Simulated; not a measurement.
# CdKBr3, PBE: a self-consistent calculation at fixed positions

Program: an electronic-structure code (development build), plane waves with its own PAW datasets. The cell is a known structure type with other elements put in, then strained and with its atoms displaced. It was generated, and needn't be a real material.

## Input

Lengths are in Å, energies in eV and positions fractional. Keys for the starting density, mixing and convergence are left out.

```yaml
crystal:
  lattice:
    - [5.266567, 0.017593, 0.058589]
    - [0.017593, 5.128287, -0.168625]
    - [0.058589, -0.168625, 5.674234]
  atoms:
    - { symbol: Cd, position: [0.500466, 0.495961, 0.503847] }
    - { symbol: K, position: [0.00159, 0.993587, 0.002285] }
    - { symbol: Br, position: [0.000706, 0.488131, 0.508182] }
    - { symbol: Br, position: [0.508889, 0.991001, 0.496803] }
    - { symbol: Br, position: [0.502159, 0.500592, 0.994082] }
kpoints:
  mp_grid: { grid: [4, 4, 3], shift: [0.0, 0.0, 0.0] }
magnetization:
  spin_polarized: false
scf:
  occupations: { method: fermi_dirac }
  lower_state_search: "off"
hamiltonian:
  pseudopotentials: { kind: paw }
  xc: pbe
basis:
  ecutwfc: 420
```

## Result

- Free energy: -18147.3058 eV per cell, -3629.4612 eV per atom (its zero depends on the PAW datasets)
- Energy extrapolated to zero smearing: -18147.3048 eV per cell
- Valence electrons: 50
- k-points at the start of the run: 26
- Spin: not polarised

Electrons near each atom are the smooth valence density's integral over a sphere (radii in Å: Cd 1.40, K 1.40, Br 1.40). The spheres may overlap, only waves up to 11 Å⁻¹ are summed, and the values aren't ionic charges.

| Atom | Electrons |
|---|---|
| Cd 1 | 18.73 |
| K 2 | 7.77 |
| Br 3 | 6.16 |
| Br 4 | 6.18 |
| Br 5 | 6.10 |

Long-wave Fourier components of the smooth valence density, as its integral over the cell times exp(-iG·r), in electrons:

| h k l | d, Å | Re | Im |
|---|---|---|---|
| 0 0 1 | 5.665 | -15.7 | 0.70 |
| 1 0 0 | 5.266 | -15.4 | 0.33 |
| 0 1 0 | 5.121 | -15.3 | -0.22 |
| 0 1 -1 | 3.923 | 17.2 | 1.65 |
| 1 0 1 | 3.899 | 17.2 | -0.58 |
| 1 0 -1 | 3.816 | 17.1 | 0.06 |
| 0 1 1 | 3.686 | 16.9 | -0.18 |
| 1 1 0 | 3.685 | 16.9 | 0.17 |
| 1 -1 0 | 3.657 | 16.9 | 0.00 |
| 1 -1 1 | 3.160 | 0.85 | -0.23 |
| 1 1 -1 | 3.132 | 0.76 | -0.27 |
| 1 1 1 | 3.048 | 0.42 | 0.29 |
| 1 -1 -1 | 2.992 | 0.15 | -0.72 |
| 0 0 2 | 2.832 | 25.3 | -0.73 |

This state isn't known to be the ground state.
